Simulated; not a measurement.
# Rh4La2, a composed functional: a self-consistent calculation at fixed positions

Program: an electronic-structure code (development build), plane waves with its own PAW datasets. The cell is disordered. It was generated, and needn't be a real material.

## Input

Lengths are in Å, energies in eV and positions fractional. Keys for the starting density, mixing and convergence are left out.

```yaml
crystal:
  lattice:
    - [5.403087, -0.284409, 0.332405]
    - [0.075879, 4.52044, 0.987406]
    - [-0.25602, -0.55616, 5.002038]
  atoms:
    - { symbol: Rh, position: [0.901584, 0.441008, 0.855492] }
    - { symbol: Rh, position: [0.227332, 0.843732, 0.650094] }
    - { symbol: Rh, position: [0.684385, 0.909066, 0.636359] }
    - { symbol: Rh, position: [0.846298, 0.373016, 0.396021] }
    - { symbol: La, position: [0.355048, 0.386361, 0.345551] }
    - { symbol: La, position: [0.998906, 0.907005, 0.142622] }
kpoints:
  mp_grid: { grid: [4, 4, 4], shift: [0.0, 0.5, 0.5] }
magnetization:
  spin_polarized: false
scf:
  occupations: { method: fermi_dirac }
  lower_state_search: "off"
hamiltonian:
  pseudopotentials: { kind: paw }
  xc: { exchange: r2scan, correlation: pbe }
basis:
  ecutwfc: 500
```

## Result

- Free energy: -38186.9869 eV per cell, -6364.4978 eV per atom (its zero depends on the PAW datasets)
- Energy extrapolated to zero smearing: -38186.8859 eV per cell
- Valence electrons: 90
- k-points at the start of the run: 32
- Spin: not polarised

Electrons near each atom are the smooth valence density's integral over a sphere (radii in Å: Rh 1.40, La 1.40). The spheres may overlap, only waves up to 11 Å⁻¹ are summed, and the values aren't ionic charges.

| Atom | Electrons |
|---|---|
| Rh 1 | 16.44 |
| Rh 2 | 16.45 |
| Rh 3 | 16.32 |
| Rh 4 | 16.72 |
| La 5 | 8.44 |
| La 6 | 8.61 |

Long-wave Fourier components of the smooth valence density, as the integral over the cell of the density times exp(-iG·r), in electrons:

| h k l | d, Å | Re | Im |
|---|---|---|---|
| 1 0 0 | 5.419 | 19.6 | 13.4 |
| 0 0 1 | 5.012 | -19.9 | 13.2 |
| 0 1 0 | 4.602 | -2.70 | 3.39 |
| 1 0 1 | 3.713 | 6.71 | -1.63 |
| 1 0 -1 | 3.646 | 9.52 | -1.09 |
| 0 1 1 | 3.579 | -21.7 | 6.96 |
| 1 -1 0 | 3.549 | -21.5 | -2.93 |
| 1 1 0 | 3.467 | 0.46 | -12.5 |
| 0 1 -1 | 3.227 | 8.50 | -11.2 |
| 1 -1 -1 | 2.994 | 7.74 | 8.03 |
| 1 1 1 | 2.979 | 1.89 | -6.33 |
| 1 -1 1 | 2.808 | 3.11 | -16.1 |
| 1 1 -1 | 2.739 | -7.02 | 7.35 |
| 2 0 0 | 2.709 | -13.7 | 11.5 |

This state isn't known to be the ground state.
